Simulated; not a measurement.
# Li2Hg2, PBEsol: a self-consistent calculation at fixed positions

Program: an electronic-structure code (development build), plane waves with its own PAW datasets. The cell is a known structure type with other elements put in, at an estimated volume, with no exact symmetry. It was generated, and needn't be a real material.

## Input

Lengths are in Å, energies in eV and positions fractional. Keys for the starting density, mixing and convergence are left out.

```yaml
crystal:
  lattice:
    - [3.21813928, -0.08205184, -3.32086854]
    - [0.03329389, 3.32770938, 0.11534573]
    - [3.23495622, 0.14863962, 3.33768648]
  atoms:
    - { symbol: Li, position: [0.014691, 0.03982, 0.012452] }
    - { symbol: Li, position: [0.521159, 0.982218, 0.525094] }
    - { symbol: Hg, position: [0.004771, 0.507232, 0.474823] }
    - { symbol: Hg, position: [0.487619, 0.422962, 0.963548] }
kpoints:
  mp_grid: { grid: [4, 5, 4], shift: [0.5, 0.0, 0.5] }
magnetization:
  spin_polarized: false
scf:
  occupations: { method: methfessel_paxton, width: 0.0523 }
  lower_state_search: "off"
hamiltonian:
  pseudopotentials: { kind: paw }
  xc: pbesol
basis:
  ecutwfc: 420
```

## Result

- Free energy: -27743.4620 eV per cell, -6935.8655 eV per atom (its zero depends on the PAW datasets)
- Energy extrapolated to zero smearing: -27743.4621 eV per cell
- Valence electrons: 46
- k-points at the start of the run: 40
- Spin: not polarised

Electrons near each atom are the smooth valence density's integral over a sphere (radii in Å: Li 1.40, Hg 1.40). The spheres may overlap, only waves up to 11 Å⁻¹ are summed, and the values aren't ionic charges.

| Atom | Electrons |
|---|---|
| Li 1 | 2.86 |
| Li 2 | 2.83 |
| Hg 3 | 18.60 |
| Hg 4 | 18.62 |

Long-wave Fourier components of the smooth valence density, as its integral over the cell times exp(-iG·r), in electrons:

| h k l | d, Å | Re | Im |
|---|---|---|---|
| 0 0 1 | 4.639 | -0.20 | 1.31 |
| 1 0 0 | 4.620 | 0.05 | -1.65 |
| 1 0 -1 | 3.323 | -22.7 | 4.60 |
| 0 1 0 | 3.321 | -21.6 | -5.96 |
| 1 0 1 | 3.226 | -22.0 | -6.62 |
| 0 1 1 | 2.784 | 2.69 | -6.83 |
| 1 -1 0 | 2.741 | -0.91 | -4.04 |
| 1 1 0 | 2.655 | -1.79 | 6.23 |
| 0 1 -1 | 2.624 | 0.17 | -5.76 |
| 1 -1 -1 | 2.435 | 21.4 | -7.20 |
| 1 1 1 | 2.338 | 19.4 | 6.71 |
| 0 0 2 | 2.320 | 20.7 | 6.45 |
| 2 0 0 | 2.310 | 21.9 | 0.20 |
| 1 -1 1 | 2.291 | 21.5 | -0.52 |

This state isn't known to be the ground state.
